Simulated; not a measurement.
# Ta2I4O2, a composed functional: a self-consistent calculation at fixed positions

Program: an electronic-structure code (development build), plane waves with its own PAW datasets. The cell matches entry 2004011 of the Crystallography Open Database, at 1.012 times its volume per atom.

## Input

Lengths are in Å, energies in eV and positions fractional. Keys for the starting density, mixing and convergence are left out.

```yaml
crystal:
  lattice:
    - [0.0, 3.878281, 0.0]
    - [7.683169, -1.939141, 0.0]
    - [1.983287, 0.0, -7.22983]
  atoms:
    - { symbol: Ta, position: [0.00031, 0.00062, 0.7074] }
    - { symbol: Ta, position: [0.99969, 0.99938, 0.2926] }
    - { symbol: I, position: [0.12782, 0.25564, 0.9322] }
    - { symbol: I, position: [0.87218, 0.74436, 0.0678] }
    - { symbol: I, position: [0.15473, 0.30946, 0.4143] }
    - { symbol: I, position: [0.84527, 0.69054, 0.5857] }
    - { symbol: O, position: [0.4977, 0.9954, 0.707] }
    - { symbol: O, position: [0.5023, 0.0046, 0.293] }
kpoints:
  mp_grid: { grid: [5, 3, 3], shift: [0.0, 0.5, 0.0] }
magnetization:
  spin_polarized: false
scf:
  occupations: { method: fermi_dirac }
  lower_state_search: "off"
hamiltonian:
  pseudopotentials: { kind: paw }
  xc: { exchange: r2scan, correlation: pbesol }
basis:
  ecutwfc: 500
```

## Result

- Free energy: -51210.9103 eV per cell, -6401.3638 eV per atom (its zero depends on the PAW datasets)
- Energy extrapolated to zero smearing: -51210.9098 eV per cell
- Valence electrons: 106
- k-points at the start of the run: 23
- Spin: not polarised

Electrons near each atom are the smooth valence density's integral over a sphere (radii in Å: Ta 1.40, I 1.40, O 0.95). The spheres may overlap, only waves up to 11 Å⁻¹ are summed, and the values aren't ionic charges.

| Atom | Electrons |
|---|---|
| Ta 1 | 11.36 |
| Ta 2 | 11.36 |
| I 3 | 15.16 |
| I 4 | 15.16 |
| I 5 | 15.19 |
| I 6 | 15.19 |
| O 7 | 5.82 |
| O 8 | 5.82 |

Long-wave Fourier components of the smooth valence density, as the integral over the cell of the density times exp(-iG·r), in electrons:

| h k l | d, Å | Re | Im |
|---|---|---|---|
| 0 1 0 | 7.409 | 21.8 | 0.00 |
| 0 0 1 | 7.230 | -7.37 | 0.00 |
| 0 1 1 | 6.034 | -2.52 | 0.00 |
| 0 1 -1 | 4.602 | 1.55 | 0.00 |
| 1 0 0 | 3.752 | 36.0 | 0.00 |
| 1 -1 0 | 3.752 | 36.0 | 0.00 |
| 0 2 1 | 3.721 | -6.42 | 0.00 |
| 0 2 0 | 3.705 | -15.3 | 0.00 |
| 0 1 2 | 3.652 | 10.7 | 0.00 |
| 0 0 2 | 3.615 | 4.81 | 0.00 |
| 1 0 1 | 3.425 | -0.74 | 0.00 |
| 1 -1 -1 | 3.425 | -0.74 | 0.00 |
| 1 -1 1 | 3.243 | 4.42 | 0.00 |
| 1 0 -1 | 3.243 | 4.42 | 0.00 |

This state isn't known to be the ground state.
